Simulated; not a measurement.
# K4Cu4O4, PBE +U: a self-consistent calculation at fixed positions

Program: an electronic-structure code (development build), plane waves with its own PAW datasets. The cell matches entry 1537408 of the Crystallography Open Database, at 0.977 times its volume per atom.

## Input

Lengths are in Å, energies in eV and positions fractional. Keys for the starting density, mixing and convergence are left out.

```yaml
crystal:
  lattice:
    - [-4.62379239, 4.62379239, 2.70878825]
    - [4.62379239, -4.62379239, 2.70878825]
    - [4.62379239, 4.62379239, -2.70878825]
  atoms:
    - { symbol: K, position: [0.25, 0.434, 0.184] }
    - { symbol: K, position: [0.566, 0.75, 0.816] }
    - { symbol: K, position: [0.25, 0.066, 0.816] }
    - { symbol: K, position: [0.934, 0.75, 0.184] }
    - { symbol: Cu, position: [0.897, 0.1, 0.497] }
    - { symbol: Cu, position: [0.9, 0.397, 0.797] }
    - { symbol: Cu, position: [0.603, 0.4, 0.503] }
    - { symbol: Cu, position: [0.6, 0.103, 0.203] }
    - { symbol: O, position: [0.75, 0.93, 0.18] }
    - { symbol: O, position: [0.07, 0.25, 0.82] }
    - { symbol: O, position: [0.75, 0.57, 0.82] }
    - { symbol: O, position: [0.43, 0.25, 0.18] }
kpoints:
  mp_grid: { grid: [4, 4, 3], shift: [0.5, 0.5, 0.5] }
magnetization:
  spin_polarized: true
scf:
  occupations: { method: fermi_dirac }
hamiltonian:
  pseudopotentials: { kind: paw }
  xc: pbe
  hubbard:
    projectors: all-electron-ortho-atomic
    sites: [{ species: Cu, l: d, u_eff: 5.8 }]
basis:
  ecutwfc: 420
```

## Result

- Free energy: -34917.4886 eV per cell, -2909.7907 eV per atom (its zero depends on the PAW datasets)
- Energy extrapolated to zero smearing: -34917.4885 eV per cell
- Valence electrons: 136
- k-points at the start of the run: 24
- Spin: collinear, with every site's spin moment under 0.01 μB

Electrons near each atom are the smooth valence density's integral over a sphere (radii in Å: K 1.40, Cu 1.40, O 0.95). The spheres may overlap, only waves up to 11 Å⁻¹ are summed, and the values aren't ionic charges.

| Atom | Electrons |
|---|---|
| K 1 | 7.96 |
| K 2 | 7.96 |
| K 3 | 7.96 |
| K 4 | 7.96 |
| Cu 5 | 18.37 |
| Cu 6 | 18.37 |
| Cu 7 | 18.37 |
| Cu 8 | 18.37 |
| O 9 | 5.54 |
| O 10 | 5.54 |
| O 11 | 5.54 |
| O 12 | 5.54 |

Long-wave Fourier components of the smooth valence density, as the integral over the cell of the density times exp(-iG·r), in electrons:

| h k l | d, Å | Re | Im |
|---|---|---|---|
| 1 -1 0 | 6.539 | -2.80 | 0.00 |
| 0 0 1 | 6.539 | -2.80 | 0.00 |
| 0 1 0 | 4.675 | 0.00 | -38.4 |
| 0 1 -1 | 4.675 | 0.00 | 38.4 |
| 1 0 0 | 4.675 | 0.00 | 38.4 |
| 1 0 -1 | 4.675 | 0.00 | -38.4 |
| 1 -1 1 | 4.624 | -11.1 | 0.00 |
| 1 -1 -1 | 4.624 | -11.1 | 0.00 |
| 0 1 1 | 3.287 | 0.00 | -9.34 |
| 0 1 -2 | 3.287 | 0.00 | 8.15 |
| 1 0 1 | 3.287 | 0.00 | 8.15 |
| 1 0 -2 | 3.287 | 0.00 | -9.34 |
| 1 -2 0 | 3.287 | 0.00 | 8.15 |
| 1 -2 1 | 3.287 | 0.00 | -9.34 |

This state isn't known to be the ground state.
